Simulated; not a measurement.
# Ga4Sr, r2SCAN: a self-consistent calculation at fixed positions

Program: an electronic-structure code (development build), plane waves with its own PAW datasets. The cell is a known structure type with other elements put in, at an estimated volume. It was generated, and needn't be a real material.

## Input

Lengths are in Å, energies in eV and positions fractional. Keys for the starting density, mixing and convergence are left out.

```yaml
crystal:
  lattice:
    - [0.0, 4.546915, 0.0]
    - [4.546915, 0.0, 0.0]
    - [2.273458, 2.273458, -5.389491]
  atoms:
    - { symbol: Ga, position: [0.75, 0.25, 0.5] }
    - { symbol: Ga, position: [0.25, 0.75, 0.5] }
    - { symbol: Ga, position: [0.377, 0.377, 0.246] }
    - { symbol: Ga, position: [0.623, 0.623, 0.754] }
    - { symbol: Sr, position: [0.0, 0.0, 0.0] }
kpoints:
  mp_grid: { grid: [4, 4, 4], shift: [0.0, 0.0, 0.5] }
magnetization:
  spin_polarized: false
scf:
  occupations: { method: fermi_dirac }
  lower_state_search: "off"
hamiltonian:
  pseudopotentials: { kind: paw }
  xc: r2scan
basis:
  ecutwfc: 500
```

## Result

- Free energy: -18718.6011 eV per cell, -3743.7202 eV per atom (its zero depends on the PAW datasets)
- Energy extrapolated to zero smearing: -18718.5841 eV per cell
- Valence electrons: 62
- k-points at the start of the run: 11
- Spin: not polarised

Electrons near each atom are the smooth valence density's integral over a sphere (radii in Å: Ga 1.40, Sr 1.40). The spheres may overlap, only waves up to 11 Å⁻¹ are summed, and the values aren't ionic charges.

| Atom | Electrons |
|---|---|
| Ga 1 | 12.00 |
| Ga 2 | 12.00 |
| Ga 3 | 12.06 |
| Ga 4 | 12.06 |
| Sr 5 | 7.92 |

Long-wave Fourier components of the smooth valence density, as its integral over the cell times exp(-iG·r), in electrons:

| h k l | d, Å | Re | Im |
|---|---|---|---|
| 0 0 1 | 5.389 | -14.8 | 0.00 |
| 0 1 0 | 4.189 | -8.91 | 0.00 |
| 0 1 1 | 4.189 | -8.91 | 0.00 |
| 1 0 0 | 4.189 | -8.91 | 0.00 |
| 1 0 1 | 4.189 | -8.91 | 0.00 |
| 1 1 1 | 3.215 | 4.88 | 0.00 |
| 1 -1 0 | 3.215 | 4.88 | 0.00 |
| 0 1 2 | 2.819 | 16.2 | 0.00 |
| 0 1 -1 | 2.819 | 16.2 | 0.00 |
| 1 0 2 | 2.819 | 16.2 | 0.00 |
| 1 0 -1 | 2.819 | 16.2 | 0.00 |
| 1 1 2 | 2.761 | 21.9 | 0.00 |
| 1 1 0 | 2.761 | 21.9 | 0.00 |
| 1 -1 1 | 2.761 | 21.9 | 0.00 |

This state isn't known to be the ground state.
